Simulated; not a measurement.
# FeSnAg2S4, r2SCAN: a self-consistent calculation at fixed positions

Program: an electronic-structure code (development build), plane waves with its own PAW datasets. The cell is strained, with displaced atoms. It was generated, and needn't be a real material.

## Input

Lengths are in Å, energies in eV and positions fractional. Keys for the starting density, mixing and convergence are left out.

```yaml
crystal:
  lattice:
    - [-0.20771, 5.765743, 0.085018]
    - [5.732677, -0.20771, -0.032408]
    - [2.793423, 2.697849, -5.382916]
  atoms:
    - { symbol: Fe, position: [0.010813, 0.020782, 0.988379] }
    - { symbol: Sn, position: [0.489484, 0.485838, 0.016467] }
    - { symbol: Ag, position: [0.253984, 0.750242, 0.494168] }
    - { symbol: Ag, position: [0.747547, 0.253214, 0.503122] }
    - { symbol: S, position: [0.376088, 0.374476, 0.736816] }
    - { symbol: S, position: [0.622346, 0.108512, 0.263044] }
    - { symbol: S, position: [0.879828, 0.889856, 0.734282] }
    - { symbol: S, position: [0.124315, 0.629917, 0.261194] }
kpoints:
  mp_grid: { grid: [4, 4, 4], shift: [0.0, 0.0, 0.0] }
magnetization:
  spin_polarized: false
scf:
  occupations: { method: fermi_dirac }
  lower_state_search: "off"
hamiltonian:
  pseudopotentials: { kind: paw }
  xc: r2scan
basis:
  ecutwfc: 500
```

## Result

- Free energy: -29355.1161 eV per cell, -3669.3895 eV per atom (its zero depends on the PAW datasets)
- Energy extrapolated to zero smearing: -29355.0138 eV per cell
- Valence electrons: 92
- k-points at the start of the run: 36
- Spin: not polarised

Electrons near each atom are the smooth valence density's integral over a sphere (radii in Å: Fe 1.40, Sn 1.40, Ag 1.40, S 1.32). The spheres may overlap, only waves up to 11 Å⁻¹ are summed, and the values aren't ionic charges.

| Atom | Electrons |
|---|---|
| Fe 1 | 15.27 |
| Sn 2 | 12.19 |
| Ag 3 | 18.35 |
| Ag 4 | 18.28 |
| S 5 | 5.45 |
| S 6 | 5.46 |
| S 7 | 5.37 |
| S 8 | 5.45 |

Long-wave Fourier components of the smooth valence density, as its integral over the cell times exp(-iG·r), in electrons:

| h k l | d, Å | Re | Im |
|---|---|---|---|
| 0 0 1 | 5.407 | -9.13 | -0.40 |
| 1 0 0 | 5.141 | 2.25 | -1.81 |
| 0 1 1 | 5.078 | 4.70 | -0.73 |
| 0 1 0 | 5.037 | 3.24 | -2.67 |
| 1 0 1 | 5.019 | 2.67 | 0.52 |
| 1 -1 0 | 4.211 | -7.22 | 0.79 |
| 1 1 1 | 3.918 | -7.06 | -1.32 |
| 1 -1 -1 | 3.369 | 47.9 | -12.1 |
| 1 -1 1 | 3.277 | 47.1 | 12.9 |
| 1 1 0 | 3.193 | 46.4 | 10.1 |
| 1 1 2 | 3.153 | 46.3 | -12.3 |
| 1 0 -1 | 3.095 | 4.50 | -3.24 |
| 0 1 2 | 3.063 | 1.32 | 1.12 |
| 0 1 -1 | 3.037 | 2.22 | -3.86 |

This state isn't known to be the ground state.
